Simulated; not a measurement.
# O8V2Bi2, r2SCAN: a self-consistent calculation at fixed positions

Program: an electronic-structure code (development build), plane waves with its own PAW datasets. The cell is a known structure type with other elements put in, at an estimated volume. It was generated, and needn't be a real material.

## Input

Lengths are in Å, energies in eV and positions fractional. Keys for the starting density, mixing and convergence are left out.

```yaml
crystal:
  lattice:
    - [2.99554794, 4.43850245, 0.0]
    - [2.99554794, -4.43850245, 0.0]
    - [0.0, 0.0, -6.85052866]
  atoms:
    - { symbol: O, position: [0.2503, 0.7497, 0.9566] }
    - { symbol: O, position: [0.7497, 0.2503, 0.4566] }
    - { symbol: O, position: [0.7497, 0.2503, 0.0434] }
    - { symbol: O, position: [0.2503, 0.7497, 0.5434] }
    - { symbol: V, position: [0.36258, 0.63742, 0.75] }
    - { symbol: V, position: [0.63742, 0.36258, 0.25] }
    - { symbol: O, position: [0.738, 0.7806, 0.75] }
    - { symbol: O, position: [0.262, 0.2194, 0.25] }
    - { symbol: O, position: [0.7806, 0.738, 0.25] }
    - { symbol: O, position: [0.2194, 0.262, 0.75] }
    - { symbol: Bi, position: [0.0, 0.0, 0.0] }
    - { symbol: Bi, position: [0.0, 0.0, 0.5] }
kpoints:
  mp_grid: { grid: [4, 4, 3], shift: [0.5, 0.5, 0.0] }
magnetization:
  spin_polarized: false
scf:
  occupations: { method: methfessel_paxton, width: 0.0219 }
  lower_state_search: "off"
hamiltonian:
  pseudopotentials: { kind: paw }
  xc: r2scan
basis:
  ecutwfc: 500
```

## Result

- Free energy: -35207.1993 eV per cell, -2933.9333 eV per atom (its zero depends on the PAW datasets)
- Energy extrapolated to zero smearing: -35207.1993 eV per cell
- Valence electrons: 104
- k-points at the start of the run: 12
- Spin: not polarised

Electrons near each atom are the smooth valence density's integral over a sphere (radii in Å: O 0.95, V 1.40, Bi 1.40). The spheres may overlap, only waves up to 11 Å⁻¹ are summed, and the values aren't ionic charges.

| Atom | Electrons |
|---|---|
| O 1 | 5.69 |
| O 2 | 5.69 |
| O 3 | 5.69 |
| O 4 | 5.69 |
| V 5 | 13.77 |
| V 6 | 13.77 |
| O 7 | 5.73 |
| O 8 | 5.73 |
| O 9 | 5.73 |
| O 10 | 5.73 |
| Bi 11 | 12.78 |
| Bi 12 | 12.78 |

Long-wave Fourier components of the smooth valence density, as its integral over the cell times exp(-iG·r), in electrons:

| h k l | d, Å | Re | Im |
|---|---|---|---|
| 0 1 0 | 4.966 | 10.1 | 0.00 |
| 1 0 0 | 4.966 | 10.1 | 0.00 |
| 1 -1 0 | 4.439 | 17.1 | 0.00 |
| 0 1 1 | 4.021 | -20.0 | 0.00 |
| 0 1 -1 | 4.021 | 20.0 | 0.00 |
| 1 0 1 | 4.021 | 20.0 | 0.00 |
| 1 0 -1 | 4.021 | -20.0 | 0.00 |
| 1 -1 1 | 3.725 | -23.5 | 0.00 |
| 1 -1 -1 | 3.725 | 23.5 | 0.00 |
| 0 0 2 | 3.425 | -2.97 | 0.00 |
| 1 1 0 | 2.995 | 31.8 | 0.00 |
| 0 1 2 | 2.820 | 23.8 | 0.00 |
| 0 1 -2 | 2.820 | 23.8 | 0.00 |
| 1 0 2 | 2.820 | 23.8 | 0.00 |

This state isn't known to be the ground state.
